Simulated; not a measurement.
# SbS4Cu3, r2SCAN +U: a self-consistent calculation at fixed positions

Program: an electronic-structure code (development build), plane waves with its own PAW datasets. The cell matches entry 1538022 of the Crystallography Open Database, at 0.985 times its volume per atom.

## Input

Lengths are in Å, energies in eV and positions fractional. Keys for the starting density, mixing and convergence are left out.

```yaml
crystal:
  lattice:
    - [-2.67630725, 2.67630725, 5.3526145]
    - [2.67630725, -2.67630725, 5.3526145]
    - [2.67630725, 2.67630725, -5.3526145]
  atoms:
    - { symbol: Sb, position: [0.0, 0.0, 0.0] }
    - { symbol: S, position: [0.375, 0.375, 0.5] }
    - { symbol: S, position: [0.625, 0.125, 0.0] }
    - { symbol: S, position: [0.875, 0.875, 0.5] }
    - { symbol: S, position: [0.125, 0.625, 0.0] }
    - { symbol: Cu, position: [0.75, 0.25, 0.5] }
    - { symbol: Cu, position: [0.25, 0.75, 0.5] }
    - { symbol: Cu, position: [0.5, 0.5, 0.0] }
kpoints:
  mp_grid: { grid: [4, 4, 5], shift: [0.5, 0.5, 0.5] }
magnetization:
  spin_polarized: true
scf:
  occupations: { method: fermi_dirac }
hamiltonian:
  pseudopotentials: { kind: paw }
  xc: r2scan
  hubbard: { projectors: atomic, sites: [{ species: Cu, l: d, u_eff: 3.0 }] }
basis:
  ecutwfc: 500
```

## Result

- Free energy: -30017.7098 eV per cell, -3752.2137 eV per atom (its zero depends on the PAW datasets)
- Energy extrapolated to zero smearing: -30017.7092 eV per cell
- Valence electrons: 96
- k-points at the start of the run: 26
- Spin: collinear, with every site's spin moment under 0.01 μB

Electrons near each atom are the smooth valence density's integral over a sphere (radii in Å: Sb 1.40, S 1.32, Cu 1.40). The spheres may overlap, only waves up to 11 Å⁻¹ are summed, and the values aren't ionic charges.

| Atom | Electrons |
|---|---|
| Sb 1 | 13.41 |
| S 2 | 5.51 |
| S 3 | 5.51 |
| S 4 | 5.51 |
| S 5 | 5.51 |
| Cu 6 | 18.75 |
| Cu 7 | 18.75 |
| Cu 8 | 18.77 |

Long-wave Fourier components of the smooth valence density, as its integral over the cell times exp(-iG·r), in electrons:

| h k l | d, Å | Re | Im |
|---|---|---|---|
| 1 1 -1 | 5.353 | -5.12 | 0.00 |
| 0 1 0 | 4.787 | -5.32 | 0.00 |
| 0 1 -1 | 4.787 | -5.32 | 0.00 |
| 1 0 0 | 4.787 | -5.32 | 0.00 |
| 1 0 -1 | 4.787 | -5.32 | 0.00 |
| 0 0 1 | 3.785 | -5.77 | 0.00 |
| 1 -1 0 | 3.785 | -5.77 | 0.00 |
| 0 2 -1 | 3.090 | 53.4 | -11.0 |
| 1 1 0 | 3.090 | 53.4 | 11.0 |
| 1 1 -2 | 3.090 | 53.4 | 11.0 |
| 2 0 -1 | 3.090 | 53.4 | -11.0 |
| 1 2 -2 | 2.969 | -5.98 | 0.00 |
| 1 2 -1 | 2.969 | -5.98 | 0.00 |
| 2 1 -2 | 2.969 | -5.98 | 0.00 |

This state isn't known to be the ground state.
